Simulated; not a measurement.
# Ti5O6H2, PBE +U: a self-consistent calculation at fixed positions

Program: an electronic-structure code (development build), plane waves with its own PAW datasets. The cell is a known structure type with other elements put in, at an estimated volume. It was generated, and needn't be a real material.

## Input

Lengths are in Å, energies in eV and positions fractional. Keys for the starting density, mixing and convergence are left out.

```yaml
crystal:
  lattice:
    - [3.02566864, 0.0, 0.0]
    - [-1.51283381, 2.62030657, 0.0]
    - [0.0, 0.0, 14.9287607]
  atoms:
    - { symbol: Ti, position: [0.6667, 0.3333, 0.1667] }
    - { symbol: Ti, position: [0.3333, 0.6667, 0.8333] }
    - { symbol: O, position: [0.6667, 0.3333, 0.9167] }
    - { symbol: O, position: [0.3333, 0.6667, 0.0833] }
    - { symbol: O, position: [0.6667, 0.3333, 0.407] }
    - { symbol: O, position: [0.3333, 0.6667, 0.593] }
    - { symbol: Ti, position: [0.0, 0.0, 0.0] }
    - { symbol: O, position: [0.0, 0.0, 0.7502] }
    - { symbol: O, position: [0.0, 0.0, 0.2498] }
    - { symbol: H, position: [0.6667, 0.3333, 0.4732] }
    - { symbol: H, position: [0.3333, 0.6667, 0.5268] }
    - { symbol: Ti, position: [0.3333, 0.6667, 0.3332] }
    - { symbol: Ti, position: [0.6667, 0.3333, 0.6668] }
kpoints:
  mp_grid: { grid: [7, 7, 2], shift: [0.0, 0.0, 0.0] }
magnetization:
  spin_polarized: true
scf:
  occupations: { method: fermi_dirac }
hamiltonian:
  pseudopotentials: { kind: paw }
  xc: pbe
  hubbard:
    projectors: atomic
    sites: [{ species: Ti, l: d, u: 3.56, j: 0.75 }]
basis:
  ecutwfc: 420
```

## Result

- Free energy: -15930.7046 eV per cell, -1225.4388 eV per atom (its zero depends on the PAW datasets)
- Energy extrapolated to zero smearing: -15930.6624 eV per cell
- Valence electrons: 98
- k-points at the start of the run: 50 (the crystal's symmetry wasn't imposed)
- Spin: collinear
- Total spin moment of the cell: about 2.1 μB

Electrons near each atom are the smooth valence density's integral over a sphere (radii in Å: Ti 1.40, O 0.95, H 0.66). The spheres may overlap, only waves up to 11 Å⁻¹ are summed, and the values aren't ionic charges. The spin moments are the program's own, from other spheres that don't overlap.

| Atom | Electrons | Spin moment, μB |
|---|---|---|
| Ti 1 | 11.40 | -1.14 |
| Ti 2 | 11.40 | -1.14 |
| O 3 | 5.81 | -0.01 |
| O 4 | 5.81 | -0.01 |
| O 5 | 5.94 | 0.01 |
| O 6 | 5.94 | 0.01 |
| Ti 7 | 11.41 | 1.18 |
| O 8 | 5.82 | 0.01 |
| O 9 | 5.82 | 0.01 |
| H 10 | 1.01 | 0.01 |
| H 11 | 1.01 | 0.01 |
| Ti 12 | 11.52 | 1.17 |
| Ti 13 | 11.52 | 1.17 |

Long-wave Fourier components of the smooth valence density, as its integral over the cell times exp(-iG·r), in electrons:

| h k l | d, Å | Re | Im |
|---|---|---|---|
| 0 0 1 | 14.929 | 10.2 | 0.00 |
| 0 0 2 | 7.464 | -10.5 | 0.00 |
| 0 0 3 | 4.976 | 10.4 | 0.00 |
| 0 0 4 | 3.732 | -9.42 | 0.00 |
| 0 0 5 | 2.986 | 7.78 | 0.00 |
| 0 1 0 | 2.620 | -7.05 | 0.00 |
| 1 0 0 | 2.620 | -7.08 | 0.00 |
| 1 -1 0 | 2.620 | -7.11 | 0.00 |
| 0 1 1 | 2.581 | 6.38 | 0.00 |
| 0 1 -1 | 2.581 | 7.28 | 0.00 |
| 1 0 1 | 2.581 | 7.32 | 0.00 |
| 1 0 -1 | 2.581 | 6.31 | 0.00 |
| 1 -1 1 | 2.581 | 6.44 | 0.00 |
| 1 -1 -1 | 2.581 | 7.24 | 0.00 |

This state isn't known to be the ground state.
